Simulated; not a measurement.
# Lu2GaTaO6, r2SCAN: a self-consistent calculation at fixed positions

Program: an electronic-structure code (development build), plane waves with its own PAW datasets. The cell is a known structure type with other elements put in, at an estimated volume. It was generated, and needn't be a real material.

## Input

Lengths are in Å, energies in eV and positions fractional. Keys for the starting density, mixing and convergence are left out.

```yaml
crystal:
  lattice:
    - [0.0, 5.400027, 0.0]
    - [5.400027, 0.0, 0.0]
    - [2.700014, 2.700014, -3.823284]
  atoms:
    - { symbol: Lu, position: [0.75, 0.25, 0.5] }
    - { symbol: Lu, position: [0.25, 0.75, 0.5] }
    - { symbol: Ga, position: [0.0, 0.0, 0.0] }
    - { symbol: Ta, position: [0.5, 0.5, 0.0] }
    - { symbol: O, position: [0.2499, 0.2499, 0.5002] }
    - { symbol: O, position: [0.7501, 0.7501, 0.4998] }
    - { symbol: O, position: [0.2327, 0.2671, 0.0] }
    - { symbol: O, position: [0.2671, 0.7673, 0.0] }
    - { symbol: O, position: [0.7673, 0.7329, 0.0] }
    - { symbol: O, position: [0.7329, 0.2327, 0.0] }
kpoints:
  mp_grid: { grid: [4, 4, 5], shift: [0.5, 0.5, 0.0] }
magnetization:
  spin_polarized: false
scf:
  occupations: { method: fermi_dirac }
  lower_state_search: "off"
hamiltonian:
  pseudopotentials: { kind: paw }
  xc: r2scan
total_charge: -1
basis:
  ecutwfc: 500
```

## Result

- Free energy: -46623.3647 eV per cell, -4662.3365 eV per atom (its zero depends on the PAW datasets)
- Energy extrapolated to zero smearing: -46623.2655 eV per cell
- Valence electrons: 113
- k-points at the start of the run: 40
- Spin: not polarised

Electrons near each atom are the smooth valence density's integral over a sphere (radii in Å: Lu 1.40, Ga 1.40, Ta 1.40, O 0.95). The spheres may overlap, only waves up to 11 Å⁻¹ are summed, and the values aren't ionic charges.

| Atom | Electrons |
|---|---|
| Lu 1 | 22.91 |
| Lu 2 | 22.91 |
| Ga 3 | 13.65 |
| Ta 4 | 12.98 |
| O 5 | 5.88 |
| O 6 | 5.88 |
| O 7 | 5.88 |
| O 8 | 5.88 |
| O 9 | 5.88 |
| O 10 | 5.88 |

Long-wave Fourier components of the smooth valence density, as its integral over the cell times exp(-iG·r), in electrons:

| h k l | d, Å | Re | Im |
|---|---|---|---|
| 0 1 1 | 4.411 | 1.46 | 0.00 |
| 1 0 1 | 4.411 | 1.46 | 0.00 |
| 0 1 0 | 4.411 | 1.46 | 0.00 |
| 1 0 0 | 4.411 | 1.46 | 0.00 |
| 0 0 1 | 3.823 | -10.3 | 0.00 |
| 1 1 1 | 3.818 | -10.5 | 0.00 |
| 1 -1 0 | 3.818 | -10.5 | 0.00 |
| 1 1 2 | 2.702 | 38.0 | 0.00 |
| 1 1 0 | 2.702 | 38.0 | 0.00 |
| 1 -1 1 | 2.702 | 37.9 | 0.00 |
| 1 -1 -1 | 2.702 | 37.9 | 0.00 |
| 0 2 1 | 2.700 | 38.5 | 0.00 |
| 2 0 1 | 2.700 | 38.5 | 0.00 |
| 0 1 2 | 2.305 | 3.12 | 0.00 |

This state isn't known to be the ground state.
